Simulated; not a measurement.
# CsF6Bi, PBE: a self-consistent calculation at fixed positions

Program: an electronic-structure code (development build), plane waves with its own PAW datasets. The cell is strained, with displaced atoms. It was generated, and needn't be a real material.

## Input

Lengths are in Å, energies in eV and positions fractional. Keys for the starting density, mixing and convergence are left out.

```yaml
crystal:
  lattice:
    - [4.061285, 2.285464, 2.755201]
    - [-4.029207, 2.311232, 2.687697]
    - [0.038355, -4.67324, 2.784974]
  atoms:
    - { symbol: Cs, position: [0.50355, 0.498581, 0.505119] }
    - { symbol: F, position: [0.723067, 0.798209, 0.088542] }
    - { symbol: F, position: [0.104456, 0.712538, 0.791366] }
    - { symbol: F, position: [0.777057, 0.083754, 0.704642] }
    - { symbol: F, position: [0.265858, 0.213511, 0.878324] }
    - { symbol: F, position: [0.923848, 0.296852, 0.20532] }
    - { symbol: F, position: [0.228455, 0.882002, 0.295468] }
    - { symbol: Bi, position: [0.990327, 0.977313, 0.998415] }
kpoints:
  mp_grid: { grid: [4, 4, 4], shift: [0.5, 0.0, 0.0] }
magnetization:
  spin_polarized: false
scf:
  occupations: { method: methfessel_paxton, width: 0.1459 }
  lower_state_search: "off"
hamiltonian:
  pseudopotentials: { kind: paw }
  xc: pbe
basis:
  ecutwfc: 420
```

## Result

- Free energy: -22917.4544 eV per cell, -2864.6818 eV per atom (its zero depends on the PAW datasets)
- Energy extrapolated to zero smearing: -22917.4544 eV per cell
- Valence electrons: 66
- k-points at the start of the run: 32
- Spin: not polarised

Electrons near each atom are the smooth valence density's integral over a sphere (radii in Å: Cs 1.40, F 0.96, Bi 1.40). The spheres may overlap, only waves up to 11 Å⁻¹ are summed, and the values aren't ionic charges.

| Atom | Electrons |
|---|---|
| Cs 1 | 6.69 |
| F 2 | 6.83 |
| F 3 | 6.74 |
| F 4 | 6.68 |
| F 5 | 6.67 |
| F 6 | 6.68 |
| F 7 | 6.65 |
| Bi 8 | 13.67 |

Long-wave Fourier components of the smooth valence density, as the integral over the cell of the density times exp(-iG·r), in electrons:

| h k l | d, Å | Re | Im |
|---|---|---|---|
| 0 0 1 | 5.367 | 15.4 | 1.45 |
| 1 0 0 | 5.335 | 16.6 | -0.32 |
| 0 1 0 | 5.276 | 15.8 | 2.56 |
| 1 -1 0 | 4.045 | 11.0 | 1.12 |
| 0 1 -1 | 4.040 | 10.5 | 0.58 |
| 1 0 -1 | 4.019 | 13.3 | 1.27 |
| 1 0 1 | 3.586 | 15.9 | 0.70 |
| 0 1 1 | 3.535 | 14.4 | 2.54 |
| 1 1 0 | 3.514 | 12.8 | 2.06 |
| 1 -1 1 | 3.255 | 12.6 | 2.35 |
| 1 -1 -1 | 3.206 | 11.7 | -1.66 |
| 1 1 -1 | 3.188 | 11.5 | 1.63 |
| 1 1 1 | 2.742 | -20.5 | 0.98 |
| 0 0 2 | 2.683 | -5.72 | 0.33 |

This state isn't known to be the ground state.
